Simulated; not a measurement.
# Si2N2, PBE: a self-consistent calculation at fixed positions

Program: an electronic-structure code (development build), plane waves with its own PAW datasets. The cell is a known structure type with other elements put in, at an estimated volume. It was generated, and needn't be a real material.

## Input

Lengths are in Å, energies in eV and positions fractional. Keys for the starting density, mixing and convergence are left out.

```yaml
crystal:
  lattice:
    - [3.92952, 0.0, 0.0]
    - [-1.96476, 3.403067, 0.0]
    - [0.0, 0.0, 5.540315]
  atoms:
    - { symbol: Si, position: [0.3333, 0.6667, 0.075] }
    - { symbol: Si, position: [0.6667, 0.3333, 0.925] }
    - { symbol: "N", position: [0.3333, 0.6667, 0.337963] }
    - { symbol: "N", position: [0.6667, 0.3333, 0.662037] }
kpoints:
  mp_grid: { grid: [5, 5, 3], shift: [0.0, 0.0, 0.5] }
magnetization:
  spin_polarized: false
scf:
  occupations: { method: fermi_dirac }
  lower_state_search: "off"
hamiltonian:
  pseudopotentials: { kind: paw }
  xc: pbe
basis:
  ecutwfc: 420
```

## Result

- Free energy: -2031.0218 eV per cell, -507.7554 eV per atom (its zero depends on the PAW datasets)
- Energy extrapolated to zero smearing: -2030.9903 eV per cell
- Valence electrons: 18
- k-points at the start of the run: 24
- Spin: not polarised

Electrons near each atom are the smooth valence density's integral over a sphere (radii in Å: Si 1.40, N 1.02). The spheres may overlap, only waves up to 11 Å⁻¹ are summed, and the values aren't ionic charges.

| Atom | Electrons |
|---|---|
| Si 1 | 4.86 |
| Si 2 | 4.86 |
| N 3 | 4.79 |
| N 4 | 4.79 |

Long-wave Fourier components of the smooth valence density, as its integral over the cell times exp(-iG·r), in electrons:

| h k l | d, Å | Re | Im |
|---|---|---|---|
| 0 0 1 | 5.540 | -0.23 | 0.00 |
| 0 1 0 | 3.403 | -5.14 | 0.00 |
| 1 0 0 | 3.403 | -5.14 | 0.00 |
| 1 -1 0 | 3.403 | -5.15 | 0.00 |
| 0 1 1 | 2.900 | 6.50 | 0.00 |
| 0 1 -1 | 2.900 | -4.84 | 0.00 |
| 1 0 1 | 2.900 | -4.84 | 0.00 |
| 1 0 -1 | 2.900 | 6.50 | 0.00 |
| 1 -1 1 | 2.900 | 6.50 | 0.00 |
| 1 -1 -1 | 2.900 | -4.84 | 0.00 |
| 0 0 2 | 2.770 | -1.98 | 0.00 |
| 0 1 2 | 2.148 | -2.00 | 0.00 |
| 0 1 -2 | 2.148 | 3.96 | 0.00 |
| 1 0 2 | 2.148 | 3.96 | 0.00 |

This state isn't known to be the ground state.
